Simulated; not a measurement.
# Rh3BLu, a composed functional: a self-consistent calculation at fixed positions

Program: an electronic-structure code (development build), plane waves with its own PAW datasets. The cell is a slab in vacuum. It was generated, and needn't be a real material.

## Input

Lengths are in Å, energies in eV and positions fractional. Keys for the starting density, mixing and convergence are left out.

```yaml
crystal:
  lattice:
    - [5.699498, 0.0, 0.0]
    - [0.00869, 4.302599, 0.0]
    - [0.0, 0.0, 18.55066803]
  atoms:
    - { symbol: Rh, position: [0.123137, 0.509496, 0.46702391] }
    - { symbol: Rh, position: [0.881596, 0.982183, 0.54179548] }
    - { symbol: Rh, position: [0.612665, 0.53732, 0.45820452] }
    - { symbol: B, position: [0.8803, 0.499177, 0.53720126] }
    - { symbol: Lu, position: [0.344298, 0.00962, 0.53939381] }
kpoints:
  mp_grid: { grid: [3, 4, 1], shift: [0.5, 0.0, 0.0] }
magnetization:
  spin_polarized: false
scf:
  occupations: { method: fermi_dirac }
  lower_state_search: "off"
hamiltonian:
  pseudopotentials: { kind: paw }
  xc: { exchange: rpw86, correlation: none }
efield:
  axis: 3
  dipole_correction: true
basis:
  ecutwfc: 420
```

## Result

- Free energy: -33986.1012 eV per cell, -6797.2202 eV per atom (its zero depends on the PAW datasets)
- Energy extrapolated to zero smearing: -33986.0010 eV per cell
- Valence electrons: 79
- k-points at the start of the run: 7
- Spin: not polarised

Electrons near each atom are the smooth valence density's integral over a sphere (radii in Å: Rh 1.40, B 1.15, Lu 1.40). The spheres may overlap, only waves up to 11 Å⁻¹ are summed, and the values aren't ionic charges.

| Atom | Electrons |
|---|---|
| Rh 1 | 16.31 |
| Rh 2 | 16.28 |
| Rh 3 | 16.04 |
| B 4 | 3.12 |
| Lu 5 | 22.85 |

Long-wave Fourier components of the smooth valence density, as its integral over the cell times exp(-iG·r), in electrons:

| h k l | d, Å | Re | Im |
|---|---|---|---|
| 0 0 1 | 18.551 | -75.6 | 3.24 |
| 0 0 2 | 9.275 | 65.9 | -5.99 |
| 0 0 3 | 6.184 | -52.0 | 7.94 |
| 1 0 0 | 5.699 | -0.08 | -7.09 |
| 1 0 1 | 5.448 | 1.80 | 8.09 |
| 1 0 -1 | 5.448 | -1.69 | 5.99 |
| 1 0 2 | 4.856 | -3.32 | -8.65 |
| 1 0 -2 | 4.856 | 3.37 | -5.08 |
| 0 0 4 | 4.638 | 36.0 | -8.98 |
| 0 1 0 | 4.303 | 5.09 | 4.21 |
| 0 1 1 | 4.191 | -3.96 | 9.74 |
| 0 1 -1 | 4.191 | -5.66 | -17.8 |
| 1 0 3 | 4.191 | 4.46 | 8.45 |
| 1 0 -3 | 4.191 | -4.89 | 4.48 |

This state isn't known to be the ground state.
